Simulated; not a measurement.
# Mn2As2, PBEsol +U: a self-consistent calculation at fixed positions

Program: an electronic-structure code (development build), plane waves with its own PAW datasets. The cell is a known structure type with other elements put in, at an estimated volume. It was generated, and needn't be a real material.

## Input

Lengths are in Å, energies in eV and positions fractional. Keys for the starting density, mixing and convergence are left out.

```yaml
crystal:
  lattice:
    - [5.22658463, 2.61329231, 2.61329231]
    - [2.61329231, 5.22658463, 2.61329231]
    - [2.61329231, 2.61329231, 5.22658463]
  atoms:
    - { symbol: Mn, position: [0.0, 0.0, 0.0], spin: 4.0 }
    - { symbol: Mn, position: [0.5, 0.5, 0.5], spin: 4.0 }
    - { symbol: As, position: [0.25, 0.25, 0.25] }
    - { symbol: As, position: [0.75, 0.75, 0.75] }
kpoints:
  mp_grid: { grid: [6, 6, 6], shift: [0.5, 0.5, 0.5] }
magnetization:
  spin_polarized: true
scf:
  occupations: { method: fermi_dirac, width: 0.0262 }
hamiltonian:
  pseudopotentials: { kind: paw }
  xc: pbesol
  hubbard:
    projectors: all-electron-ortho-atomic
    sites: [{ species: Mn, l: d, u_eff: 5.12 }]
basis:
  ecutwfc: 420
```

## Result

- Free energy: -17359.9146 eV per cell, -4339.9787 eV per atom (its zero depends on the PAW datasets)
- Energy extrapolated to zero smearing: -17359.9125 eV per cell
- Valence electrons: 60
- k-points at the start of the run: 28
- Spin: collinear
- Total spin moment of the cell: about 8.2 μB

Electrons near each atom are the smooth valence density's integral over a sphere (radii in Å: Mn 1.40, As 1.40). The spheres may overlap, only waves up to 11 Å⁻¹ are summed, and the values aren't ionic charges. The spin moments are the program's own, from other spheres that don't overlap.

| Atom | Electrons | Spin moment, μB |
|---|---|---|
| Mn 1 | 14.10 | 4.24 |
| Mn 2 | 14.10 | 4.24 |
| As 3 | 14.23 | -0.27 |
| As 4 | 14.23 | -0.27 |

Long-wave Fourier components of the smooth valence density, as its integral over the cell times exp(-iG·r), in electrons:

| h k l | d, Å | Re | Im |
|---|---|---|---|
| 0 1 1 | 3.018 | 0.41 | 0.00 |
| 1 1 0 | 3.018 | 0.41 | 0.00 |
| 1 0 1 | 3.018 | 0.41 | 0.00 |
| 2 2 2 | 3.018 | 0.42 | 0.00 |
| 1 1 2 | 2.613 | 37.0 | 0.00 |
| 1 2 1 | 2.613 | 37.0 | 0.00 |
| 2 1 1 | 2.613 | 37.0 | 0.00 |
| 0 1 -1 | 1.848 | 26.9 | 0.00 |
| 1 0 -1 | 1.848 | 26.9 | 0.00 |
| 1 -1 0 | 1.848 | 26.9 | 0.00 |
| 2 3 3 | 1.848 | 26.9 | 0.00 |
| 3 2 3 | 1.848 | 26.9 | 0.00 |
| 3 3 2 | 1.848 | 26.9 | 0.00 |
| 0 0 2 | 1.576 | 0.53 | 0.00 |

This state isn't known to be the ground state.
